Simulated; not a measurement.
# Ir8Cu2Rb2La4, LDA: a self-consistent calculation at fixed positions

Program: an electronic-structure code (development build), plane waves with its own PAW datasets. The cell is a known structure type with other elements put in, at an estimated volume. It was generated, and needn't be a real material.

## Input

Lengths are in Å, energies in eV and positions fractional. Keys for the starting density, mixing and convergence are left out.

```yaml
crystal:
  lattice:
    - [3.947236, 0.0, 0.0]
    - [1.973618, -6.750398, 0.0]
    - [0.0, 0.0, -13.544774]
  atoms:
    - { symbol: Ir, position: [0.26108, 0.47784, 0.38974] }
    - { symbol: Ir, position: [0.73892, 0.52216, 0.88974] }
    - { symbol: Ir, position: [0.73892, 0.52216, 0.61026] }
    - { symbol: Ir, position: [0.26108, 0.47784, 0.11026] }
    - { symbol: Ir, position: [0.4256, 0.1488, 0.75] }
    - { symbol: Ir, position: [0.5744, 0.8512, 0.25] }
    - { symbol: Cu, position: [0.83516, 0.32968, 0.75] }
    - { symbol: Cu, position: [0.16484, 0.67032, 0.25] }
    - { symbol: Rb, position: [0.10719, 0.78562, 0.75] }
    - { symbol: Rb, position: [0.89281, 0.21438, 0.25] }
    - { symbol: Ir, position: [0.0, 0.0, 0.0] }
    - { symbol: Ir, position: [0.0, 0.0, 0.5] }
    - { symbol: La, position: [0.36588, 0.26824, 0.93847] }
    - { symbol: La, position: [0.63412, 0.73176, 0.43847] }
    - { symbol: La, position: [0.63412, 0.73176, 0.06153] }
    - { symbol: La, position: [0.36588, 0.26824, 0.56153] }
kpoints:
  mp_grid: { grid: [5, 3, 2], shift: [0.0, 0.0, 0.0] }
magnetization:
  spin_polarized: false
scf:
  occupations: { method: gaussian, width: 0.0139 }
  lower_state_search: "off"
hamiltonian:
  pseudopotentials: { kind: paw }
  xc: lda
basis:
  ecutwfc: 420
```

## Result

- Free energy: -137050.2413 eV per cell, -8565.6401 eV per atom (its zero depends on the PAW datasets)
- Energy extrapolated to zero smearing: -137050.2400 eV per cell
- Valence electrons: 236
- k-points at the start of the run: 16
- Spin: not polarised

Electrons near each atom are the smooth valence density's integral over a sphere (radii in Å: Ir 1.40, Cu 1.40, Rb 1.40, La 1.40). The spheres may overlap, only waves up to 11 Å⁻¹ are summed, and the values aren't ionic charges.

| Atom | Electrons |
|---|---|
| Ir 1 | 16.10 |
| Ir 2 | 16.10 |
| Ir 3 | 16.10 |
| Ir 4 | 16.10 |
| Ir 5 | 16.10 |
| Ir 6 | 16.10 |
| Cu 7 | 19.36 |
| Cu 8 | 19.36 |
| Rb 9 | 7.53 |
| Rb 10 | 7.53 |
| Ir 11 | 15.94 |
| Ir 12 | 15.94 |
| La 13 | 8.68 |
| La 14 | 8.68 |
| La 15 | 8.68 |
| La 16 | 8.68 |

Long-wave Fourier components of the smooth valence density, as its integral over the cell times exp(-iG·r), in electrons:

| h k l | d, Å | Re | Im |
|---|---|---|---|
| 0 0 2 | 6.772 | -14.2 | 0.00 |
| 0 1 0 | 6.750 | -29.7 | 0.00 |
| 0 1 1 | 6.042 | 48.0 | 0.00 |
| 0 1 -1 | 6.042 | -48.0 | 0.00 |
| 0 1 2 | 4.781 | 12.3 | 0.00 |
| 0 1 -2 | 4.781 | 12.3 | 0.00 |
| 1 0 0 | 3.789 | 8.83 | 0.00 |
| 1 1 0 | 3.789 | 8.83 | 0.00 |
| 0 1 3 | 3.753 | -22.0 | 0.00 |
| 0 1 -3 | 3.753 | 22.0 | 0.00 |
| 1 0 1 | 3.649 | -33.7 | 0.00 |
| 1 0 -1 | 3.649 | 33.7 | 0.00 |
| 1 1 1 | 3.649 | 33.7 | 0.00 |
| 1 1 -1 | 3.649 | -33.7 | 0.00 |

This state isn't known to be the ground state.
